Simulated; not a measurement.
# Ag2Li4Pb2S2CuSc, a composed functional: a self-consistent calculation at fixed positions

Program: an electronic-structure code (development build), plane waves with its own PAW datasets. The cell is a stack of two films. It was generated, and needn't be a real material.

## Input

Lengths are in Å, energies in eV and positions fractional. Keys for the starting density, mixing and convergence are left out.

```yaml
crystal:
  lattice:
    - [4.264303, 0.000835, -0.005081]
    - [2.132873, 3.679808, 0.00531]
    - [-0.018103, 0.032298, 15.131991]
  atoms:
    - { symbol: Ag, position: [0.986576, 0.524319, 0.286125] }
    - { symbol: Ag, position: [0.397838, 0.767705, 0.595482] }
    - { symbol: Li, position: [0.414083, 0.800233, 0.121344] }
    - { symbol: Li, position: [0.777745, 0.101747, 0.4514] }
    - { symbol: Pb, position: [0.014658, 0.499938, 0.027538] }
    - { symbol: Pb, position: [0.318407, 0.859805, 0.355324] }
    - { symbol: Li, position: [0.732573, 0.110377, 0.212145] }
    - { symbol: Li, position: [0.036745, 0.533209, 0.521465] }
    - { symbol: S, position: [0.700477, 0.413533, 0.722366] }
    - { symbol: S, position: [0.105723, 0.794391, 0.866374] }
    - { symbol: Cu, position: [0.666535, 0.484192, 0.906501] }
    - { symbol: Sc, position: [0.411856, 0.087538, 0.784357] }
kpoints:
  mp_grid: { grid: [5, 5, 2], shift: [0.0, 0.0, 0.5] }
magnetization:
  spin_polarized: false
scf:
  occupations: { method: fermi_dirac }
  lower_state_search: "off"
hamiltonian:
  pseudopotentials: { kind: paw }
  xc: { exchange: b88, correlation: none }
basis:
  ecutwfc: 420
```

## Result

- Free energy: -50008.1130 eV per cell, -4167.3427 eV per atom (its zero depends on the PAW datasets)
- Energy extrapolated to zero smearing: -50008.0293 eV per cell
- Valence electrons: 120
- k-points at the start of the run: 25
- Spin: not polarised

Electrons near each atom are the smooth valence density's integral over a sphere (radii in Å: Ag 1.40, Li 1.40, Pb 1.40, S 1.32, Cu 1.40, Sc 1.40). The spheres may overlap, only waves up to 11 Å⁻¹ are summed, and the values aren't ionic charges.

| Atom | Electrons |
|---|---|
| Ag 1 | 18.25 |
| Ag 2 | 18.08 |
| Li 3 | 2.62 |
| Li 4 | 2.72 |
| Pb 5 | 12.12 |
| Pb 6 | 12.24 |
| Li 7 | 2.71 |
| Li 8 | 2.66 |
| S 9 | 5.47 |
| S 10 | 5.51 |
| Cu 11 | 18.78 |
| Sc 12 | 9.53 |

Long-wave Fourier components of the smooth valence density, as its integral over the cell times exp(-iG·r), in electrons:

| h k l | d, Å | Re | Im |
|---|---|---|---|
| 0 0 1 | 15.132 | 3.35 | 4.83 |
| 0 0 2 | 7.566 | -5.76 | 20.3 |
| 0 0 3 | 5.044 | 16.8 | 26.3 |
| 0 0 4 | 3.783 | -8.14 | -22.0 |
| 1 1 0 | 3.690 | -3.38 | -29.8 |
| 1 0 0 | 3.689 | -4.01 | -2.87 |
| 0 1 0 | 3.679 | -25.4 | 19.5 |
| 1 0 -1 | 3.587 | 11.8 | 44.2 |
| 1 1 1 | 3.585 | 4.78 | 20.4 |
| 1 1 -1 | 3.585 | -15.4 | -13.4 |
| 1 0 1 | 3.580 | 3.57 | -8.83 |
| 0 1 1 | 3.579 | -16.6 | -9.94 |
| 0 1 -1 | 3.572 | -22.6 | -18.1 |
| 1 0 -2 | 3.321 | 7.64 | -2.40 |

This state isn't known to be the ground state.
